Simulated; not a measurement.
# Pt4Si4H4, r2SCAN: a self-consistent calculation at fixed positions

Program: an electronic-structure code (development build), plane waves with its own PAW datasets. The cell is a known structure type with other elements put in, then strained and with its atoms displaced. It was generated, and needn't be a real material.

## Input

Lengths are in Å, energies in eV and positions fractional. Keys for the starting density, mixing and convergence are left out.

```yaml
crystal:
  lattice:
    - [5.60656, 0.012209, -0.024927]
    - [0.012209, 5.62764, 0.019724]
    - [-0.024927, 0.019724, 5.670781]
  atoms:
    - { symbol: Pt, position: [0.018353, 0.965916, 0.00354] }
    - { symbol: Pt, position: [0.583886, 0.013406, 0.515404] }
    - { symbol: Pt, position: [0.499494, 0.524958, 0.971942] }
    - { symbol: Pt, position: [0.998231, 0.534249, 0.548514] }
    - { symbol: Si, position: [0.380792, 0.397942, 0.413648] }
    - { symbol: Si, position: [0.085413, 0.592943, 0.902178] }
    - { symbol: Si, position: [0.892164, 0.119884, 0.609464] }
    - { symbol: Si, position: [0.563397, 0.853382, 0.050216] }
    - { symbol: H, position: [0.608123, 0.597636, 0.570273] }
    - { symbol: H, position: [0.936823, 0.397927, 0.168261] }
    - { symbol: H, position: [0.151115, 0.853465, 0.380545] }
    - { symbol: H, position: [0.381118, 0.148931, 0.887318] }
kpoints:
  mp_grid: { grid: [3, 3, 3], shift: [0.5, 0.0, 0.5] }
magnetization:
  spin_polarized: false
scf:
  occupations: { method: fermi_dirac }
  lower_state_search: "off"
hamiltonian:
  pseudopotentials: { kind: paw }
  xc: r2scan
basis:
  ecutwfc: 500
```

## Result

- Free energy: -52760.8406 eV per cell, -4396.7367 eV per atom (its zero depends on the PAW datasets)
- Energy extrapolated to zero smearing: -52760.7682 eV per cell
- Valence electrons: 92
- k-points at the start of the run: 14
- Spin: not polarised

Electrons near each atom are the smooth valence density's integral over a sphere (radii in Å: Pt 1.40, Si 1.40, H 0.66). The spheres may overlap, only waves up to 11 Å⁻¹ are summed, and the values aren't ionic charges.

| Atom | Electrons |
|---|---|
| Pt 1 | 17.05 |
| Pt 2 | 17.30 |
| Pt 3 | 17.34 |
| Pt 4 | 17.25 |
| Si 5 | 3.15 |
| Si 6 | 4.17 |
| Si 7 | 4.52 |
| Si 8 | 4.13 |
| H 9 | 0.58 |
| H 10 | 0.55 |
| H 11 | 0.53 |
| H 12 | 0.53 |

Long-wave Fourier components of the smooth valence density, as its integral over the cell times exp(-iG·r), in electrons:

| h k l | d, Å | Re | Im |
|---|---|---|---|
| 0 0 1 | 5.670 | 0.61 | 9.18 |
| 0 1 0 | 5.628 | -1.03 | 7.88 |
| 1 0 0 | 5.606 | 1.98 | 5.24 |
| 0 1 1 | 4.008 | -1.23 | 1.64 |
| 1 0 -1 | 4.005 | 0.05 | -10.6 |
| 1 1 0 | 3.981 | 2.17 | 11.0 |
| 0 1 -1 | 3.980 | 0.30 | 10.7 |
| 1 0 1 | 3.969 | -2.54 | -6.70 |
| 1 -1 0 | 3.963 | 0.33 | 3.06 |
| 1 -1 -1 | 3.266 | 40.9 | -1.50 |
| 1 1 -1 | 3.260 | 40.9 | -7.46 |
| 1 1 1 | 3.256 | 37.7 | -12.4 |
| 1 -1 1 | 3.231 | 40.1 | -7.11 |
| 0 0 2 | 2.835 | 40.0 | -4.50 |

This state isn't known to be the ground state.
